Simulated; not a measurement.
# Ru2F6, PBE: a self-consistent calculation at fixed positions

Program: an electronic-structure code (development build), plane waves with its own PAW datasets. The cell is disordered. It was generated, and needn't be a real material.

## Input

Lengths are in Å, energies in eV and positions fractional. Keys for the starting density, mixing and convergence are left out.

```yaml
crystal:
  lattice:
    - [5.319714, 1.052791, 0.138046]
    - [0.07209, 4.407048, -0.683009]
    - [-1.007557, 0.811441, 4.116706]
  atoms:
    - { symbol: Ru, position: [0.863814, 0.881574, 0.203208] }
    - { symbol: Ru, position: [0.394123, 0.565835, 0.015938] }
    - { symbol: F, position: [0.427839, 0.956409, 0.577819] }
    - { symbol: F, position: [0.725092, 0.658772, 0.700543] }
    - { symbol: F, position: [0.247941, 0.100505, 0.176469] }
    - { symbol: F, position: [0.821424, 0.378526, 0.428544] }
    - { symbol: F, position: [0.014635, 0.324333, 0.835375] }
    - { symbol: F, position: [0.21715, 0.349817, 0.513517] }
kpoints:
  mp_grid: { grid: [4, 4, 4], shift: [0.0, 0.0, 0.5] }
magnetization:
  spin_polarized: false
scf:
  occupations: { method: fermi_dirac }
  lower_state_search: "off"
hamiltonian:
  pseudopotentials: { kind: paw }
  xc: pbe
basis:
  ecutwfc: 420
```

## Result

- Free energy: -16583.7441 eV per cell, -2072.9680 eV per atom (its zero depends on the PAW datasets)
- Energy extrapolated to zero smearing: -16583.4426 eV per cell
- Valence electrons: 74
- k-points at the start of the run: 32
- Spin: not polarised

Electrons near each atom are the smooth valence density's integral over a sphere (radii in Å: Ru 1.40, F 0.96). The spheres may overlap, only waves up to 11 Å⁻¹ are summed, and the values aren't ionic charges.

| Atom | Electrons |
|---|---|
| Ru 1 | 14.28 |
| Ru 2 | 14.26 |
| F 3 | 6.54 |
| F 4 | 6.56 |
| F 5 | 6.57 |
| F 6 | 6.58 |
| F 7 | 6.55 |
| F 8 | 6.56 |

Long-wave Fourier components of the smooth valence density, as its integral over the cell times exp(-iG·r), in electrons:

| h k l | d, Å | Re | Im |
|---|---|---|---|
| 1 0 0 | 5.225 | 2.07 | -2.19 |
| 0 1 0 | 4.355 | -5.48 | 1.54 |
| 0 0 1 | 4.242 | 2.37 | -6.33 |
| 1 1 0 | 3.763 | -8.39 | -6.87 |
| 1 0 -1 | 3.627 | -3.04 | -0.26 |
| 0 1 1 | 3.156 | -1.29 | -3.84 |
| 1 -1 0 | 3.042 | 13.4 | 9.25 |
| 1 0 1 | 3.038 | -0.92 | -9.84 |
| 0 1 -1 | 2.934 | -4.48 | 17.3 |
| 1 1 -1 | 2.913 | 2.32 | 14.3 |
| 1 1 1 | 2.727 | 24.4 | 0.09 |
| 1 -1 -1 | 2.677 | 15.4 | 16.0 |
| 2 0 0 | 2.612 | -8.53 | 19.5 |
| 2 1 0 | 2.486 | -6.48 | 3.04 |

This state isn't known to be the ground state.
